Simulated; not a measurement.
# Er3In3Rh3, r2SCAN: a self-consistent calculation at fixed positions

Program: an electronic-structure code (development build), plane waves with its own PAW datasets. The cell is strained, with displaced atoms. It was generated, and needn't be a real material.

## Input

Lengths are in Å, energies in eV and positions fractional. Keys for the starting density, mixing and convergence are left out.

```yaml
crystal:
  lattice:
    - [7.476443, 0.071248, 0.232164]
    - [-3.676519, 6.469517, -0.065413]
    - [0.119428, 0.030097, 3.886497]
  atoms:
    - { symbol: Er, position: [0.594764, 0.000373, 0.511715] }
    - { symbol: Er, position: [0.398722, 0.407881, 0.479853] }
    - { symbol: Er, position: [0.993692, 0.589273, 0.512307] }
    - { symbol: In, position: [0.251495, 0.994491, 0.005976] }
    - { symbol: In, position: [0.739856, 0.748474, 0.983183] }
    - { symbol: In, position: [0.011034, 0.25821, 0.003448] }
    - { symbol: Rh, position: [0.331406, 0.661233, 0.996982] }
    - { symbol: Rh, position: [0.660865, 0.326764, 0.992302] }
    - { symbol: Rh, position: [0.004369, 0.003877, 0.502829] }
kpoints:
  mp_grid: { grid: [3, 3, 5], shift: [0.0, 0.5, 0.5] }
magnetization:
  spin_polarized: false
scf:
  occupations: { method: fermi_dirac, width: 0.0204 }
hamiltonian:
  pseudopotentials: { kind: paw }
  xc: r2scan
basis:
  ecutwfc: 500
```

## Result

- Free energy: -72377.0955 eV per cell, -8041.8995 eV per atom (its zero depends on the PAW datasets)
- Energy extrapolated to zero smearing: -72377.0304 eV per cell
- Valence electrons: 156
- k-points at the start of the run: 23
- Spin: not polarised

Electrons near each atom are the smooth valence density's integral over a sphere (radii in Å: Er 1.40, In 1.40, Rh 1.40). The spheres may overlap, only waves up to 11 Å⁻¹ are summed, and the values aren't ionic charges.

| Atom | Electrons |
|---|---|
| Er 1 | 20.00 |
| Er 2 | 20.02 |
| Er 3 | 19.99 |
| In 4 | 11.64 |
| In 5 | 11.63 |
| In 6 | 11.65 |
| Rh 7 | 16.33 |
| Rh 8 | 16.29 |
| Rh 9 | 16.45 |

Long-wave Fourier components of the smooth valence density, as its integral over the cell times exp(-iG·r), in electrons:

| h k l | d, Å | Re | Im |
|---|---|---|---|
| 1 0 0 | 6.526 | -2.32 | -1.49 |
| 0 1 0 | 6.504 | -2.75 | -0.89 |
| 1 -1 0 | 6.424 | -1.68 | 1.80 |
| 0 0 1 | 3.881 | -9.63 | 1.94 |
| 1 1 0 | 3.779 | 5.88 | 15.3 |
| 2 -1 0 | 3.732 | 8.89 | -17.4 |
| 1 -2 0 | 3.720 | 7.12 | 13.2 |
| 1 0 1 | 3.429 | -9.89 | 0.65 |
| 1 -1 1 | 3.391 | -4.90 | -3.35 |
| 0 1 1 | 3.354 | -7.61 | 1.64 |
| 0 1 -1 | 3.311 | -2.70 | -0.95 |
| 2 0 0 | 3.263 | 17.7 | -1.55 |
| 1 -1 -1 | 3.256 | -5.26 | 3.02 |
| 0 2 0 | 3.252 | 19.8 | -0.04 |

This state isn't known to be the ground state.
